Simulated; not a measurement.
# Pd3Ga3Gd3, r2SCAN: a self-consistent calculation at fixed positions

Program: an electronic-structure code (development build), plane waves with its own PAW datasets. The cell is a known structure type with other elements put in, at an estimated volume. It was generated, and needn't be a real material.

## Input

Lengths are in Å, energies in eV and positions fractional. Keys for the starting density, mixing and convergence are left out.

```yaml
crystal:
  lattice:
    - [7.170504, 0.0, 0.0]
    - [-3.585252, 6.20984, 0.0]
    - [0.0, 0.0, 3.764084]
  atoms:
    - { symbol: Pd, position: [0.3333, 0.6667, 0.0] }
    - { symbol: Pd, position: [0.6667, 0.3333, 0.0] }
    - { symbol: Pd, position: [0.0, 0.0, 0.5] }
    - { symbol: Ga, position: [0.245, 0.0, 0.0] }
    - { symbol: Ga, position: [0.755, 0.755, 0.0] }
    - { symbol: Ga, position: [0.0, 0.245, 0.0] }
    - { symbol: Gd, position: [0.585, 0.0, 0.5] }
    - { symbol: Gd, position: [0.415, 0.415, 0.5] }
    - { symbol: Gd, position: [0.0, 0.585, 0.5] }
kpoints:
  mp_grid: { grid: [3, 3, 5], shift: [0.0, 0.0, 0.5] }
magnetization:
  spin_polarized: false
scf:
  occupations: { method: gaussian, width: 0.0245 }
  lower_state_search: standard
hamiltonian:
  pseudopotentials: { kind: paw }
  xc: r2scan
basis:
  ecutwfc: 500
```

## Result

- Free energy: -60349.9652 eV per cell, -6705.5517 eV per atom (its zero depends on the PAW datasets)
- Energy extrapolated to zero smearing: -60349.9632 eV per cell
- Valence electrons: 147
- k-points at the start of the run: 23 (the crystal's symmetry wasn't imposed)
- Spin: not polarised

Electrons near each atom are the smooth valence density's integral over a sphere (radii in Å: Pd 1.40, Ga 1.40, Gd 1.40). The spheres may overlap, only waves up to 11 Å⁻¹ are summed, and the values aren't ionic charges.

| Atom | Electrons |
|---|---|
| Pd 1 | 17.52 |
| Pd 2 | 17.52 |
| Pd 3 | 17.63 |
| Ga 4 | 12.21 |
| Ga 5 | 12.21 |
| Ga 6 | 12.21 |
| Gd 7 | 16.00 |
| Gd 8 | 16.00 |
| Gd 9 | 16.00 |

Long-wave Fourier components of the smooth valence density, as the integral over the cell of the density times exp(-iG·r), in electrons:

| h k l | d, Å | Re | Im |
|---|---|---|---|
| 0 1 0 | 6.210 | 1.33 | 0.00 |
| 1 0 0 | 6.210 | 1.33 | 0.00 |
| 1 -1 0 | 6.210 | 1.31 | 0.00 |
| 0 0 1 | 3.764 | 6.81 | 0.00 |
| 1 1 0 | 3.585 | 15.3 | 3.56 |
| 1 -2 0 | 3.585 | 15.3 | 3.56 |
| 2 -1 0 | 3.585 | 15.3 | -3.56 |
| 0 1 1 | 3.219 | -6.63 | 0.00 |
| 0 1 -1 | 3.219 | -6.64 | 0.00 |
| 1 0 1 | 3.219 | -6.63 | 0.00 |
| 1 0 -1 | 3.219 | -6.64 | 0.00 |
| 1 -1 1 | 3.219 | -6.65 | 0.01 |
| 1 -1 -1 | 3.219 | -6.65 | -0.01 |
| 0 2 0 | 3.105 | 12.0 | 0.00 |

This state isn't known to be the ground state. Spin polarisation was switched off, and a magnetic state may lie much lower.
